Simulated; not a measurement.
# HSiSrGa, r2SCAN0: a self-consistent calculation at fixed positions

Program: an electronic-structure code (development build), plane waves with its own PAW datasets. The cell is a known structure type with other elements put in, then strained and with its atoms displaced. It was generated, and needn't be a real material.

## Input

Lengths are in Å, energies in eV and positions fractional. Keys for the starting density, mixing and convergence are left out.

```yaml
crystal:
  lattice:
    - [2.120547, 3.650402, 0.012978]
    - [-2.118908, 3.649456, 0.008772]
    - [0.004969, 0.014833, 5.011677]
  atoms:
    - { symbol: H, position: [0.671663, 0.649663, 0.922408] }
    - { symbol: Si, position: [0.339297, 0.331663, 0.432044] }
    - { symbol: Sr, position: [0.001484, 0.004963, 0.983926] }
    - { symbol: Ga, position: [0.664146, 0.674583, 0.556124] }
kpoints:
  mp_grid: { grid: [3, 3, 2], shift: [0, 0, 0] }
magnetization:
  spin_polarized: false
scf:
  occupations: { method: fermi_dirac }
hamiltonian:
  pseudopotentials: { kind: paw }
  xc: r2scan0
basis:
  ecutwfc: 500
```

## Result

The hybrid ran on the mesh above. Its free energy and density were then corrected to a 5×5×4 mesh, by adding the change that an r2SCAN run showed between the two meshes.

- Free energy: -8000.8241 eV per cell, -2000.2060 eV per atom (its zero depends on the PAW datasets)
- Valence electrons: 28
- k-points at the start of the run: 10
- Spin: not polarised

Electrons near each atom are the smooth valence density's integral over a sphere (radii in Å: H 0.66, Si 1.40, Sr 1.40, Ga 1.40). The spheres may overlap, only waves up to 11 Å⁻¹ are summed, and the values aren't ionic charges.

| Atom | Electrons |
|---|---|
| H 1 | 0.68 |
| Si 2 | 3.29 |
| Sr 3 | 8.02 |
| Ga 4 | 12.16 |

Long-wave Fourier components of the smooth valence density, as the integral over the cell of the density times exp(-iG·r), in electrons:

| h k l | d, Å | Re | Im |
|---|---|---|---|
| 0 0 1 | 5.012 | -4.95 | 3.90 |
| 1 0 0 | 3.667 | -0.87 | 7.75 |
| 0 1 0 | 3.665 | -0.32 | 7.82 |
| 1 1 0 | 3.650 | -0.89 | -7.89 |
| 1 0 1 | 2.966 | 5.70 | -7.01 |
| 0 1 1 | 2.960 | 5.00 | -7.28 |
| 1 1 1 | 2.959 | 12.5 | 4.49 |
| 0 1 -1 | 2.957 | 11.9 | -5.40 |
| 1 0 -1 | 2.953 | 12.4 | -4.90 |
| 1 1 -1 | 2.942 | 5.73 | 6.72 |
| 0 0 2 | 2.506 | 10.4 | -3.73 |
| 1 -1 0 | 2.120 | 10.4 | 0.45 |
| 2 1 0 | 2.111 | 10.4 | -0.24 |
| 1 2 0 | 2.110 | 10.4 | -0.69 |

This state isn't known to be the ground state.
